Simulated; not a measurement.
# Si2Se4, PBE: a self-consistent calculation at fixed positions

Program: an electronic-structure code (development build), plane waves with its own PAW datasets. The cell is a known structure type with other elements put in, at an estimated volume. It was generated, and needn't be a real material.

## Input

Lengths are in Å, energies in eV and positions fractional. Keys for the starting density, mixing and convergence are left out.

```yaml
crystal:
  lattice:
    - [3.323114, 0.0, 0.0]
    - [-1.661557, 2.877904, 0.0]
    - [0.0, 0.0, 12.928011]
  atoms:
    - { symbol: Si, position: [0.33333, 0.66667, 0.25] }
    - { symbol: Si, position: [0.66666, 0.33333, 0.75] }
    - { symbol: Se, position: [0.33333, 0.66667, 0.629] }
    - { symbol: Se, position: [0.66666, 0.33333, 0.129] }
    - { symbol: Se, position: [0.33333, 0.66667, 0.871] }
    - { symbol: Se, position: [0.66667, 0.33334, 0.371] }
kpoints:
  mp_grid: { grid: [6, 6, 2], shift: [0.0, 0.0, 0.5] }
magnetization:
  spin_polarized: false
scf:
  occupations: { method: fermi_dirac, width: 0.0925 }
  lower_state_search: "off"
hamiltonian:
  pseudopotentials: { kind: paw }
  xc: pbe
basis:
  ecutwfc: 420
```

## Result

- Free energy: -23147.2896 eV per cell, -3857.8816 eV per atom (its zero depends on the PAW datasets)
- Energy extrapolated to zero smearing: -23147.2518 eV per cell
- Valence electrons: 72
- k-points at the start of the run: 7
- Spin: not polarised

Electrons near each atom are the smooth valence density's integral over a sphere (radii in Å: Si 1.40, Se 1.40). The spheres may overlap, only waves up to 11 Å⁻¹ are summed, and the values aren't ionic charges.

| Atom | Electrons |
|---|---|
| Si 1 | 3.54 |
| Si 2 | 3.54 |
| Se 3 | 15.10 |
| Se 4 | 15.10 |
| Se 5 | 15.10 |
| Se 6 | 15.10 |

Long-wave Fourier components of the smooth valence density, as its integral over the cell times exp(-iG·r), in electrons:

| h k l | d, Å | Re | Im |
|---|---|---|---|
| 0 0 2 | 6.464 | -8.81 | 0.00 |
| 0 0 4 | 3.232 | -42.7 | 0.00 |
| 0 1 0 | 2.878 | -22.2 | 0.00 |
| 1 0 0 | 2.878 | -22.2 | 0.00 |
| 1 -1 0 | 2.878 | -22.2 | 0.00 |
| 0 1 1 | 2.809 | -24.8 | 0.00 |
| 0 1 -1 | 2.809 | 24.8 | 0.00 |
| 1 0 1 | 2.809 | 24.8 | 0.00 |
| 1 0 -1 | 2.809 | -24.8 | 0.00 |
| 1 -1 1 | 2.809 | -24.8 | 0.00 |
| 1 -1 -1 | 2.809 | 24.8 | 0.00 |
| 0 1 2 | 2.629 | 1.72 | 0.00 |
| 0 1 -2 | 2.629 | 1.72 | 0.00 |
| 1 0 2 | 2.629 | 1.72 | 0.00 |

This state isn't known to be the ground state.
